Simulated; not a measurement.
# Te2Ga4Cl4, a composed functional: a self-consistent calculation at fixed positions

Program: an electronic-structure code (development build), plane waves with its own PAW datasets. The cell is a known structure type with other elements put in, at an estimated volume. It was generated, and needn't be a real material.

## Input

Lengths are in Å, energies in eV and positions fractional. Keys for the starting density, mixing and convergence are left out.

```yaml
crystal:
  lattice:
    - [0.0, 7.268313, 0.0]
    - [7.268313, 0.0, 0.0]
    - [3.634156, 3.634156, -5.365398]
  atoms:
    - { symbol: Te, position: [0.021, 0.021, 0.958] }
    - { symbol: Te, position: [0.771, 0.271, 0.458] }
    - { symbol: Ga, position: [0.61, 0.41, 0.18] }
    - { symbol: Ga, position: [0.16, 0.46, 0.68] }
    - { symbol: Ga, position: [0.21, 0.41, 0.18] }
    - { symbol: Ga, position: [0.16, 0.86, 0.68] }
    - { symbol: Cl, position: [0.95, 0.67, 0.66] }
    - { symbol: Cl, position: [0.42, 0.64, 0.16] }
    - { symbol: Cl, position: [0.39, 0.67, 0.66] }
    - { symbol: Cl, position: [0.42, 0.2, 0.16] }
kpoints:
  mp_grid: { grid: [3, 3, 4], shift: [0.0, 0.0, 0.5] }
magnetization:
  spin_polarized: false
scf:
  occupations: { method: fermi_dirac }
  lower_state_search: "off"
hamiltonian:
  pseudopotentials: { kind: paw }
  xc:
    exchange: { pbe: { weight: 1.0, kappa: 1.18, mu: 0.1801 } }
    correlation: pbesol
basis:
  ecutwfc: 420
```

## Result

- Free energy: -33309.4294 eV per cell, -3330.9429 eV per atom (its zero depends on the PAW datasets)
- Energy extrapolated to zero smearing: -33309.2390 eV per cell
- Valence electrons: 112
- k-points at the start of the run: 12
- Spin: not polarised

Electrons near each atom are the smooth valence density's integral over a sphere (radii in Å: Te 1.40, Ga 1.40, Cl 1.28). The spheres may overlap, only waves up to 11 Å⁻¹ are summed, and the values aren't ionic charges.

| Atom | Electrons |
|---|---|
| Te 1 | 14.09 |
| Te 2 | 14.09 |
| Ga 3 | 12.31 |
| Ga 4 | 12.31 |
| Ga 5 | 12.31 |
| Ga 6 | 12.31 |
| Cl 7 | 6.37 |
| Cl 8 | 6.37 |
| Cl 9 | 6.37 |
| Cl 10 | 6.37 |

Long-wave Fourier components of the smooth valence density, as its integral over the cell times exp(-iG·r), in electrons:

| h k l | d, Å | Re | Im |
|---|---|---|---|
| 0 1 0 | 6.018 | -18.9 | -12.7 |
| 0 1 1 | 6.018 | -18.9 | 12.7 |
| 1 0 0 | 6.018 | 12.7 | -18.9 |
| 1 0 1 | 6.018 | 12.7 | 18.9 |
| 1 1 0 | 3.712 | 28.3 | 8.11 |
| 1 1 2 | 3.712 | 28.3 | -8.11 |
| 1 -1 1 | 3.712 | 28.3 | -8.11 |
| 1 -1 -1 | 3.712 | 28.3 | 8.11 |
| 0 2 1 | 3.634 | 26.1 | 0.00 |
| 2 0 1 | 3.634 | 26.1 | 0.00 |
| 0 1 2 | 3.209 | 28.5 | 14.6 |
| 1 0 2 | 3.209 | -14.6 | 28.5 |
| 0 1 -1 | 3.209 | 28.5 | -14.6 |
| 1 0 -1 | 3.209 | -14.6 | -28.5 |

This state isn't known to be the ground state.
